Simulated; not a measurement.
# Nb2S4Li2, a composed functional: a self-consistent calculation at fixed positions

Program: an electronic-structure code (development build), plane waves with its own PAW datasets. The cell is a crystal's, with a point defect. It was generated, and needn't be a real material. It carries a charge of +2 e.

## Input

Lengths are in Å, energies in eV and positions fractional. Keys for the starting density, mixing and convergence are left out.

```yaml
crystal:
  lattice:
    - [1.693354, 2.919529, 0.014826]
    - [-1.684406, 2.914362, 0.016265]
    - [-0.005572, 0.069516, 13.219248]
  atoms:
    - { symbol: Nb, position: [0.323879, 0.328728, 0.146455] }
    - { symbol: S, position: [0.66637, 0.733904, 0.61669] }
    - { symbol: S, position: [0.312179, 0.382354, 0.374276] }
    - { symbol: S, position: [0.698493, 0.610815, 0.861469] }
    - { symbol: Li, position: [0.016798, 0.947703, 0.004096] }
    - { symbol: Li, position: [0.967814, 0.071127, 0.502684] }
    - { symbol: S, position: [0.982717, 0.030432, 0.254602] }
    - { symbol: Nb, position: [0.007554, 0.990509, 0.739489] }
kpoints:
  mp_grid: { grid: [4, 4, 1], shift: [0, 0, 0] }
magnetization:
  spin_polarized: false
scf:
  occupations: { method: fermi_dirac, width: 0.012 }
hamiltonian:
  pseudopotentials: { kind: paw }
  xc: { preset: r2scan0, exx: 0.209 }
total_charge: 2
basis:
  ecutwfc: 500
```

## Result

The hybrid ran on the mesh above. Its free energy and density were then corrected to a 6×6×2 mesh, by adding the change that an r2SCAN run showed between the two meshes.

- Free energy: -13181.1549 eV per cell, -1647.6444 eV per atom (its zero depends on the PAW datasets)
- Valence electrons: 54
- k-points at the start of the run: 10
- Spin: not polarised

Electrons near each atom are the smooth valence density's integral over a sphere (radii in Å: Nb 1.40, S 1.32, Li 1.40). The spheres may overlap, only waves up to 11 Å⁻¹ are summed, and the values aren't ionic charges.

| Atom | Electrons |
|---|---|
| Nb 1 | 11.13 |
| S 2 | 5.40 |
| S 3 | 5.03 |
| S 4 | 5.34 |
| Li 5 | 2.71 |
| Li 6 | 2.80 |
| S 7 | 5.45 |
| Nb 8 | 11.08 |

Long-wave Fourier components of the smooth valence density, as the integral over the cell of the density times exp(-iG·r), in electrons:

| h k l | d, Å | Re | Im |
|---|---|---|---|
| 0 0 1 | 13.219 | 1.93 | 0.94 |
| 0 0 2 | 6.609 | -14.1 | -7.07 |
| 0 0 3 | 4.406 | -4.84 | -5.94 |
| 0 0 4 | 3.305 | -1.59 | 3.53 |
| 1 0 0 | 2.927 | 6.67 | -3.11 |
| 0 1 0 | 2.919 | 5.30 | -3.29 |
| 1 1 0 | 2.917 | 5.00 | 3.35 |
| 1 0 1 | 2.861 | -9.58 | 2.98 |
| 1 0 -1 | 2.855 | 7.43 | -7.85 |
| 1 1 1 | 2.855 | 6.77 | 7.35 |
| 0 1 1 | 2.854 | -10.9 | 4.35 |
| 0 1 -1 | 2.847 | 7.03 | -7.56 |
| 1 1 -1 | 2.842 | -8.97 | -3.43 |
| 1 0 2 | 2.681 | -6.83 | 2.80 |

This state isn't known to be the ground state.
